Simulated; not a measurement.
# MoIn2Ga2, PBEsol +U with spin-orbit coupling: a self-consistent calculation at fixed positions

Program: an electronic-structure code (development build), plane waves with its own PAW datasets. The cell is a crystal's, with a point defect. It was generated, and needn't be a real material.

## Input

Lengths are in Å, energies in eV and positions fractional. Keys for the starting density, mixing and convergence are left out.

```yaml
crystal:
  lattice:
    - [3.777854, 0.027795, 0.026671]
    - [1.828418, -7.741002, -0.10062]
    - [-0.025758, -0.050553, -3.583364]
  atoms:
    - { symbol: Mo, position: [0.15345, 0.826479, 0.779774] }
    - { symbol: In, position: [0.312763, 0.359624, 0.714466] }
    - { symbol: In, position: [0.66612, 0.61013, 0.292315] }
    - { symbol: Ga, position: [0.45793, 0.09003, 0.679497] }
    - { symbol: Ga, position: [0.543887, 0.938231, 0.082599] }
kpoints:
  mp_grid: { grid: [5, 3, 5], shift: [0.0, 0.0, 0.5] }
magnetization:
  noncollinear: true
  spin_orbit: true
scf:
  occupations: { method: fermi_dirac }
hamiltonian:
  pseudopotentials: { kind: paw_fr }
  xc: pbesol
  hubbard:
    projectors: all-electron-ortho-atomic
    sites: [{ species: Mo, l: d, u_eff: 1.94 }]
basis:
  ecutwfc: 420
```

## Result

- Free energy: -23430.1316 eV per cell, -4686.0263 eV per atom (its zero depends on the PAW datasets)
- Energy extrapolated to zero smearing: -23430.0899 eV per cell
- Valence electrons: 66
- k-points at the start of the run: 38
- Spin: spinor wavefunctions, with every site's spin moment under 0.01 μB

Electrons near each atom are the smooth valence density's integral over a sphere (radii in Å: Mo 1.40, In 1.40, Ga 1.40). The spheres may overlap, only waves up to 11 Å⁻¹ are summed, and the values aren't ionic charges.

| Atom | Electrons |
|---|---|
| Mo 1 | 12.76 |
| In 2 | 11.70 |
| In 3 | 11.51 |
| Ga 4 | 13.28 |
| Ga 5 | 13.41 |

Eigenvalues of the Hubbard occupation matrices (spin and orbital together):

- Mo 1 4d: 0.42 0.42 0.44 0.44 0.57 0.57 0.66 0.66 0.70 0.70

Long-wave Fourier components of the smooth valence density, as its integral over the cell times exp(-iG·r), in electrons:

| h k l | d, Å | Re | Im |
|---|---|---|---|
| 0 1 0 | 7.752 | 10.9 | 7.76 |
| 0 2 0 | 3.876 | 6.17 | 5.74 |
| 1 0 0 | 3.683 | -21.9 | -8.07 |
| 1 1 0 | 3.657 | -15.8 | 2.01 |
| 0 0 1 | 3.582 | 1.95 | 13.0 |
| 0 1 1 | 3.288 | 18.0 | 14.6 |
| 0 1 -1 | 3.217 | -2.37 | -0.96 |
| 1 -1 0 | 3.071 | -2.59 | -8.54 |
| 1 2 0 | 3.028 | 2.08 | 13.3 |
| 0 2 1 | 2.669 | -5.44 | 3.84 |
| 1 0 -1 | 2.594 | -21.2 | 0.78 |
| 0 2 -1 | 2.594 | 10.9 | 15.3 |
| 0 3 0 | 2.584 | 4.65 | 1.30 |
| 1 1 -1 | 2.568 | 13.5 | -2.46 |

A later search on this cell and these settings reached a lower state, so the state above isn't the ground state.
